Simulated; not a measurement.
# CsH, PBE: a self-consistent calculation at fixed positions

Program: an electronic-structure code (development build), plane waves with its own PAW datasets. The cell is a known structure type with other elements put in, at an estimated volume. It was generated, and needn't be a real material.

## Input

Lengths are in Å, energies in eV and positions fractional. Keys for the starting density, mixing and convergence are left out.

```yaml
crystal:
  lattice:
    - [0.0, 2.946648, 2.946648]
    - [2.946648, 0.0, 2.946648]
    - [2.946648, 2.946648, 0.0]
  atoms:
    - { symbol: Cs, position: [0.0, 0.0, 0.0] }
    - { symbol: H, position: [0.5, 0.5, 0.5] }
kpoints:
  mp_grid: { grid: [5, 5, 5], shift: [0.0, 0.0, 0.0] }
magnetization:
  spin_polarized: false
scf:
  occupations: { method: fermi_dirac }
  lower_state_search: "off"
hamiltonian:
  pseudopotentials: { kind: paw }
  xc: pbe
basis:
  ecutwfc: 420
```

## Result

- Free energy: -5686.8056 eV per cell, -2843.4028 eV per atom (its zero depends on the PAW datasets)
- Energy extrapolated to zero smearing: -5686.8056 eV per cell
- Valence electrons: 10
- k-points at the start of the run: 10
- Spin: not polarised

Electrons near each atom are the smooth valence density's integral over a sphere (radii in Å: Cs 1.40, H 0.66). The spheres may overlap, only waves up to 11 Å⁻¹ are summed, and the values aren't ionic charges.

| Atom | Electrons |
|---|---|
| Cs 1 | 6.71 |
| H 2 | 0.63 |

Long-wave Fourier components of the smooth valence density, as its integral over the cell times exp(-iG·r), in electrons:

| h k l | d, Å | Re | Im |
|---|---|---|---|
| 0 0 1 | 3.402 | 2.80 | 0.00 |
| 0 1 0 | 3.402 | 2.80 | 0.00 |
| 1 0 0 | 3.402 | 2.80 | 0.00 |
| 1 1 1 | 3.402 | 2.80 | 0.00 |
| 0 1 1 | 2.947 | 3.78 | 0.00 |
| 1 0 1 | 2.947 | 3.78 | 0.00 |
| 1 1 0 | 2.947 | 3.78 | 0.00 |
| 1 2 1 | 2.084 | 1.30 | 0.00 |
| 2 1 1 | 2.084 | 1.30 | 0.00 |
| 0 1 -1 | 2.084 | 1.30 | 0.00 |
| 1 0 -1 | 2.084 | 1.30 | 0.00 |
| 1 1 2 | 2.084 | 1.30 | 0.00 |
| 1 -1 0 | 2.084 | 1.30 | 0.00 |
| 0 1 2 | 1.777 | -0.23 | 0.00 |

This state isn't known to be the ground state.
